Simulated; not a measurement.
# TlScS2, a composed functional: a self-consistent calculation at fixed positions

Program: an electronic-structure code (development build), plane waves with its own PAW datasets. The cell is a known structure type with other elements put in, at an estimated volume. It was generated, and needn't be a real material.

## Input

Lengths are in Å, energies in eV and positions fractional. Keys for the starting density, mixing and convergence are left out.

```yaml
crystal:
  lattice:
    - [1.819611, 3.151659, 0.0]
    - [-1.819611, 3.151659, 0.0]
    - [0.0, -2.101103, 7.176013]
  atoms:
    - { symbol: Tl, position: [0.0, 0.0, 0.0] }
    - { symbol: Sc, position: [0.5, 0.5, 0.5] }
    - { symbol: S, position: [0.22811, 0.22811, 0.68433] }
    - { symbol: S, position: [0.77189, 0.77189, 0.31567] }
kpoints:
  mp_grid: { grid: [6, 6, 3], shift: [0.5, 0.5, 0.0] }
magnetization:
  spin_polarized: false
scf:
  occupations: { method: methfessel_paxton, width: 0.0167 }
  lower_state_search: "off"
hamiltonian:
  pseudopotentials: { kind: paw }
  xc:
    exchange: { pbe: { weight: 1.0, kappa: 1.273, mu: 0.1671 } }
    correlation: pbe
basis:
  ecutwfc: 420
```

## Result

- Free energy: -15276.5639 eV per cell, -3819.1410 eV per atom (its zero depends on the PAW datasets)
- Energy extrapolated to zero smearing: -15276.5639 eV per cell
- Valence electrons: 36
- k-points at the start of the run: 33
- Spin: not polarised

Electrons near each atom are the smooth valence density's integral over a sphere (radii in Å: Tl 1.40, Sc 1.40, S 1.32). The spheres may overlap, only waves up to 11 Å⁻¹ are summed, and the values aren't ionic charges.

| Atom | Electrons |
|---|---|
| Tl 1 | 11.20 |
| Sc 2 | 9.86 |
| S 3 | 5.47 |
| S 4 | 5.47 |

Long-wave Fourier components of the smooth valence density, as its integral over the cell times exp(-iG·r), in electrons:

| h k l | d, Å | Re | Im |
|---|---|---|---|
| 0 0 1 | 7.176 | -2.56 | 0.00 |
| 0 0 2 | 3.588 | 10.7 | 0.00 |
| 1 1 -1 | 3.118 | 1.51 | 0.00 |
| 0 1 0 | 3.118 | 1.51 | 0.00 |
| 1 0 0 | 3.118 | 1.51 | 0.00 |
| 1 1 0 | 3.025 | 8.11 | 0.00 |
| 0 1 -1 | 3.025 | 8.11 | 0.00 |
| 1 0 -1 | 3.025 | 8.11 | 0.00 |
| 0 1 1 | 2.720 | 15.7 | 0.00 |
| 1 1 -2 | 2.720 | 15.7 | 0.00 |
| 1 0 1 | 2.720 | 15.7 | 0.00 |
| 0 1 -2 | 2.543 | 2.68 | 0.00 |
| 1 0 -2 | 2.543 | 2.68 | 0.00 |
| 1 1 1 | 2.543 | 2.68 | 0.00 |

This state isn't known to be the ground state.
